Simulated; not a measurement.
# Zn2Mn4O8, revPBE: a self-consistent calculation at fixed positions

Program: an electronic-structure code (development build), plane waves with its own PAW datasets. The cell is a slab in vacuum. It was generated, and needn't be a real material.

## Input

Lengths are in Å, energies in eV and positions fractional. Keys for the starting density, mixing and convergence are left out.

```yaml
crystal:
  lattice:
    - [6.237978, 0.0, 0.0]
    - [2.637173, -5.014225, 0.0]
    - [0.0, 0.0, 21.39538871]
  atoms:
    - { symbol: Zn, position: [0.578432, 0.728859, 0.60271813] }
    - { symbol: Zn, position: [0.960879, 0.048106, 0.55597795] }
    - { symbol: Mn, position: [0.284981, 0.4224, 0.57546091], spin: 4.5 }
    - { symbol: Mn, position: [0.480717, 0.541055, 0.45755882], spin: 4.5 }
    - { symbol: Mn, position: [0.991011, 0.536472, 0.46636168], spin: 4.5 }
    - { symbol: Mn, position: [0.518299, 0.026408, 0.46821278], spin: 4.5 }
    - { symbol: O, position: [0.594131, 0.25757, 0.5289729] }
    - { symbol: O, position: [0.822268, 0.404689, 0.39728187] }
    - { symbol: O, position: [0.342595, 0.3388, 0.41160752] }
    - { symbol: O, position: [0.832674, 0.834956, 0.40789785] }
    - { symbol: O, position: [0.342083, 0.858679, 0.40861388] }
    - { symbol: O, position: [0.175792, 0.202506, 0.52432366] }
    - { symbol: O, position: [0.631909, 0.737675, 0.51539877] }
    - { symbol: O, position: [0.140483, 0.738951, 0.52496436] }
kpoints:
  mp_grid: { grid: [3, 4, 1], shift: [0.0, 0.0, 0.0] }
magnetization:
  spin_polarized: true
scf:
  occupations: { method: gaussian, width: 0.0265 }
hamiltonian:
  pseudopotentials: { kind: paw }
  xc: revpbe
efield:
  axis: 3
  dipole_correction: true
  amplitude: -0.01
basis:
  ecutwfc: 420
```

## Result

- Free energy: -26795.1846 eV per cell, -1913.9418 eV per atom (its zero depends on the PAW datasets)
- Energy extrapolated to zero smearing: -26795.1836 eV per cell
- Valence electrons: 132
- k-points at the start of the run: 7
- Spin: collinear
- Total spin moment of the cell: about 4.0 μB

Electrons near each atom are the smooth valence density's integral over a sphere (radii in Å: Zn 1.40, Mn 1.40, O 0.95). The spheres may overlap, only waves up to 11 Å⁻¹ are summed, and the values aren't ionic charges. The spin moments are the program's own, from other spheres that don't overlap.

| Atom | Electrons | Spin moment, μB |
|---|---|---|
| Zn 1 | 11.18 | 0.00 |
| Zn 2 | 11.82 | -0.01 |
| Mn 3 | 14.51 | -3.60 |
| Mn 4 | 14.55 | 2.82 |
| Mn 5 | 14.32 | 3.21 |
| Mn 6 | 14.98 | 2.60 |
| O 7 | 5.68 | -0.03 |
| O 8 | 5.26 | -0.87 |
| O 9 | 5.51 | -0.04 |
| O 10 | 5.38 | -0.46 |
| O 11 | 5.42 | -0.14 |
| O 12 | 5.65 | -0.07 |
| O 13 | 5.76 | 0.06 |
| O 14 | 5.77 | -0.06 |

Long-wave Fourier components of the smooth valence density, as the integral over the cell of the density times exp(-iG·r), in electrons:

| h k l | d, Å | Re | Im |
|---|---|---|---|
| 0 0 1 | 21.395 | -121 | -1.85 |
| 0 0 2 | 10.698 | 90.4 | 3.54 |
| 0 0 3 | 7.132 | -51.6 | -4.75 |
| 1 0 0 | 5.521 | -18.2 | -6.18 |
| 0 0 4 | 5.349 | 15.5 | 5.23 |
| 1 0 1 | 5.346 | 19.0 | 5.99 |
| 1 0 -1 | 5.346 | 13.0 | 6.42 |
| 1 1 0 | 5.067 | -11.9 | 5.43 |
| 0 1 0 | 5.014 | -15.5 | 6.80 |
| 1 1 1 | 4.931 | 10.8 | -3.29 |
| 1 1 -1 | 4.931 | 11.0 | -9.40 |
| 1 0 2 | 4.906 | -15.8 | -7.49 |
| 1 0 -2 | 4.906 | -4.86 | -4.39 |
| 0 1 1 | 4.882 | 13.3 | -3.69 |

This state isn't known to be the ground state.
